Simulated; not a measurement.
# GeCl, a composed functional: a self-consistent calculation at fixed positions

Program: an electronic-structure code (development build), plane waves with its own PAW datasets. The system is an isolated atom, molecule or cluster in a periodic box.

## Input

Lengths are in Å, energies in eV and positions fractional. Keys for the starting density, mixing and convergence are left out.

```yaml
crystal:
  lattice:
    - [12.760042, 0.0, 0.0]
    - [0.0, 12.553138, 0.0]
    - [0.0, 0.0, 10.980054]
  atoms:
    - { symbol: Ge, position: [0.314087, 0.339022, 0.94862] }
    - { symbol: Cl, position: [0.381727, 0.15203, 0.917479] }
kpoints:
  mp_grid: { grid: [1, 1, 1], shift: [0.0, 0.0, 0.0] }
magnetization:
  spin_polarized: false
scf:
  occupations: { method: fermi_dirac }
  lower_state_search: "off"
hamiltonian:
  pseudopotentials: { kind: paw }
  xc:
    exchange: { pbe: { weight: 1.0, kappa: 1.089, mu: 0.2168 } }
    correlation: pbe
basis:
  ecutwfc: 420
```

## Result

- Free energy: -5376.2618 eV per cell, -2688.1309 eV per atom (its zero depends on the PAW datasets)
- Energy extrapolated to zero smearing: -5376.1493 eV per cell
- Valence electrons: 21
- k-points at the start of the run: 1
- Spin: not polarised

Electrons near each atom are the smooth valence density's integral over a sphere (radii in Å: Ge 1.40, Cl 1.28). The spheres may overlap, only waves up to 11 Å⁻¹ are summed, and the values aren't ionic charges.

| Atom | Electrons |
|---|---|
| Ge 1 | 12.30 |
| Cl 2 | 6.08 |

Long-wave Fourier components of the smooth valence density, as its integral over the cell times exp(-iG·r), in electrons:

| h k l | d, Å | Re | Im |
|---|---|---|---|
| 1 0 0 | 12.760 | -10.4 | -17.0 |
| 0 1 0 | 12.553 | -3.05 | -17.0 |
| 0 0 1 | 10.980 | 18.5 | 7.60 |
| 1 1 0 | 8.949 | -14.0 | 12.1 |
| 1 -1 0 | 8.949 | 13.7 | -4.62 |
| 1 0 1 | 8.323 | -3.03 | -19.1 |
| 1 0 -1 | 8.323 | -15.0 | -11.1 |
| 0 1 1 | 8.265 | 2.95 | -15.3 |
| 0 1 -1 | 8.265 | -9.33 | -14.7 |
| 1 1 1 | 6.937 | -16.1 | 5.61 |
| 1 1 -1 | 6.937 | -8.23 | 16.3 |
| 1 -1 1 | 6.937 | 15.0 | 0.77 |
| 1 -1 -1 | 6.937 | 10.0 | -7.94 |
| 2 0 0 | 6.380 | -8.08 | 15.1 |

This state isn't known to be the ground state.
